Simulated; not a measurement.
# In2LaAg3, r2SCAN: a self-consistent calculation at fixed positions

Program: an electronic-structure code (development build), plane waves with its own PAW datasets. The cell is a known structure type with other elements put in, then strained and with its atoms displaced. It was generated, and needn't be a real material.

## Input

Lengths are in Å, energies in eV and positions fractional. Keys for the starting density, mixing and convergence are left out.

```yaml
crystal:
  lattice:
    - [3.017479, 5.24128, 0.006124]
    - [-2.992785, 5.227023, 0.012834]
    - [-0.005451, 0.008892, 4.912128]
  atoms:
    - { symbol: In, position: [0.325442, 0.330503, 0.001353] }
    - { symbol: In, position: [0.669031, 0.650534, 0.993067] }
    - { symbol: La, position: [0.990022, 0.003209, 0.017648] }
    - { symbol: Ag, position: [0.505734, 0.508793, 0.504731] }
    - { symbol: Ag, position: [0.493412, 0.995344, 0.511679] }
    - { symbol: Ag, position: [0.0063, 0.500393, 0.499467] }
kpoints:
  mp_grid: { grid: [4, 4, 4], shift: [0.0, 0.0, 0.0] }
magnetization:
  spin_polarized: false
scf:
  occupations: { method: fermi_dirac, width: 0.0243 }
  lower_state_search: "off"
hamiltonian:
  pseudopotentials: { kind: paw }
  xc: r2scan
basis:
  ecutwfc: 500
```

## Result

- Free energy: -40301.1911 eV per cell, -6716.8652 eV per atom (its zero depends on the PAW datasets)
- Energy extrapolated to zero smearing: -40301.1888 eV per cell
- Valence electrons: 94
- k-points at the start of the run: 36
- Spin: not polarised

Electrons near each atom are the smooth valence density's integral over a sphere (radii in Å: In 1.40, La 1.40, Ag 1.40). The spheres may overlap, only waves up to 11 Å⁻¹ are summed, and the values aren't ionic charges.

| Atom | Electrons |
|---|---|
| In 1 | 11.43 |
| In 2 | 11.44 |
| La 3 | 8.07 |
| Ag 4 | 18.01 |
| Ag 5 | 18.00 |
| Ag 6 | 18.01 |

Long-wave Fourier components of the smooth valence density, as its integral over the cell times exp(-iG·r), in electrons:

| h k l | d, Å | Re | Im |
|---|---|---|---|
| 1 1 0 | 5.234 | -19.5 | -2.46 |
| 1 0 0 | 5.223 | -19.0 | -0.45 |
| 0 1 0 | 5.202 | -20.4 | 0.60 |
| 0 0 1 | 4.912 | -20.8 | 1.19 |
| 1 1 1 | 3.588 | 11.2 | 0.01 |
| 1 0 -1 | 3.579 | 11.2 | 3.03 |
| 0 1 1 | 3.578 | 9.45 | -1.99 |
| 1 0 1 | 3.578 | 10.6 | -1.39 |
| 1 1 -1 | 3.575 | 10.1 | 2.49 |
| 0 1 -1 | 3.565 | 10.3 | -1.84 |
| 2 1 0 | 3.024 | 6.37 | 5.92 |
| 1 2 0 | 3.011 | 6.33 | 2.18 |
| 1 -1 0 | 3.005 | 6.23 | 0.23 |
| 2 2 0 | 2.617 | 29.9 | -2.20 |

This state isn't known to be the ground state.
